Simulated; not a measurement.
# Au7Yb8Mg8, PBE: a self-consistent calculation at fixed positions

Program: an electronic-structure code (development build), plane waves with its own PAW datasets. The cell is a crystal's, with a point defect. It was generated, and needn't be a real material.

## Input

Lengths are in Å, energies in eV and positions fractional. Keys for the starting density, mixing and convergence are left out.

```yaml
crystal:
  lattice:
    - [7.418585, 0.038076, 0.0048]
    - [0.044986, 8.529709, -0.023426]
    - [0.005621, -0.023216, 8.619577]
  atoms:
    - { symbol: Au, position: [0.279611, 0.153971, 0.377587] }
    - { symbol: Au, position: [0.217639, 0.33386, 0.878289] }
    - { symbol: Au, position: [0.240419, 0.851605, 0.882584] }
    - { symbol: Au, position: [0.766179, 0.129761, 0.128644] }
    - { symbol: Au, position: [0.742047, 0.584565, 0.10674] }
    - { symbol: Au, position: [0.67374, 0.351745, 0.607574] }
    - { symbol: Au, position: [0.727026, 0.865071, 0.595539] }
    - { symbol: Yb, position: [0.04539, 0.134812, 0.678998] }
    - { symbol: Yb, position: [0.958528, 0.635371, 0.647504] }
    - { symbol: Yb, position: [0.480106, 0.390073, 0.169102] }
    - { symbol: Yb, position: [0.502065, 0.895233, 0.182235] }
    - { symbol: Yb, position: [0.55236, 0.089566, 0.803284] }
    - { symbol: Yb, position: [0.522687, 0.61066, 0.851445] }
    - { symbol: Yb, position: [0.955512, 0.365208, 0.334391] }
    - { symbol: Yb, position: [0.984342, 0.887575, 0.307514] }
    - { symbol: Mg, position: [0.112535, 0.120141, 0.076145] }
    - { symbol: Mg, position: [0.165235, 0.596287, 0.045567] }
    - { symbol: Mg, position: [0.348328, 0.413946, 0.603418] }
    - { symbol: Mg, position: [0.364036, 0.891833, 0.605532] }
    - { symbol: Mg, position: [0.64065, 0.12119, 0.42764] }
    - { symbol: Mg, position: [0.684686, 0.613136, 0.409114] }
    - { symbol: Mg, position: [0.884692, 0.37134, 0.928057] }
    - { symbol: Mg, position: [0.862827, 0.875487, 0.938677] }
kpoints:
  mp_grid: { grid: [3, 2, 2], shift: [0.0, 0.0, 0.5] }
magnetization:
  spin_polarized: false
scf:
  occupations: { method: gaussian, width: 0.0624 }
  lower_state_search: "off"
hamiltonian:
  pseudopotentials: { kind: paw }
  xc: pbe
basis:
  ecutwfc: 420
```

## Result

- Free energy: -217805.2821 eV per cell, -9469.7949 eV per atom (its zero depends on the PAW datasets)
- Energy extrapolated to zero smearing: -217805.2652 eV per cell
- Valence electrons: 405
- k-points at the start of the run: 6
- Spin: not polarised

Electrons near each atom are the smooth valence density's integral over a sphere (radii in Å: Au 1.40, Yb 1.40, Mg 1.40). The spheres may overlap, only waves up to 11 Å⁻¹ are summed, and the values aren't ionic charges.

| Atom | Electrons |
|---|---|
| Au 1 | 17.87 |
| Au 2 | 18.03 |
| Au 3 | 17.92 |
| Au 4 | 18.00 |
| Au 5 | 18.04 |
| Au 6 | 17.97 |
| Au 7 | 18.01 |
| Yb 8 | 22.06 |
| Yb 9 | 22.11 |
| Yb 10 | 22.12 |
| Yb 11 | 22.02 |
| Yb 12 | 22.08 |
| Yb 13 | 22.10 |
| Yb 14 | 22.06 |
| Yb 15 | 22.02 |
| Mg 16 | 9.14 |
| Mg 17 | 9.03 |
| Mg 18 | 9.10 |
| Mg 19 | 9.08 |
| Mg 20 | 9.24 |
| Mg 21 | 9.15 |
| Mg 22 | 9.17 |
| Mg 23 | 8.99 |

Long-wave Fourier components of the smooth valence density, as its integral over the cell times exp(-iG·r), in electrons:

| h k l | d, Å | Re | Im |
|---|---|---|---|
| 0 0 1 | 8.620 | 12.7 | 9.18 |
| 0 1 0 | 8.529 | 12.5 | -21.6 |
| 1 0 0 | 7.418 | -5.70 | 31.9 |
| 0 1 -1 | 6.079 | -0.30 | 15.2 |
| 0 1 1 | 6.046 | -23.3 | 6.33 |
| 1 1 0 | 5.627 | -14.5 | -16.1 |
| 1 0 1 | 5.626 | -6.91 | -21.3 |
| 1 0 -1 | 5.619 | -42.4 | -13.2 |
| 1 -1 0 | 5.569 | 19.1 | -10.4 |
| 1 1 -1 | 4.717 | 26.6 | -0.78 |
| 1 1 1 | 4.706 | 18.2 | -7.27 |
| 1 -1 1 | 4.687 | -9.91 | 17.1 |
| 1 -1 -1 | 4.668 | 3.00 | 27.1 |
| 0 0 2 | 4.310 | -36.8 | -18.6 |

This state isn't known to be the ground state.
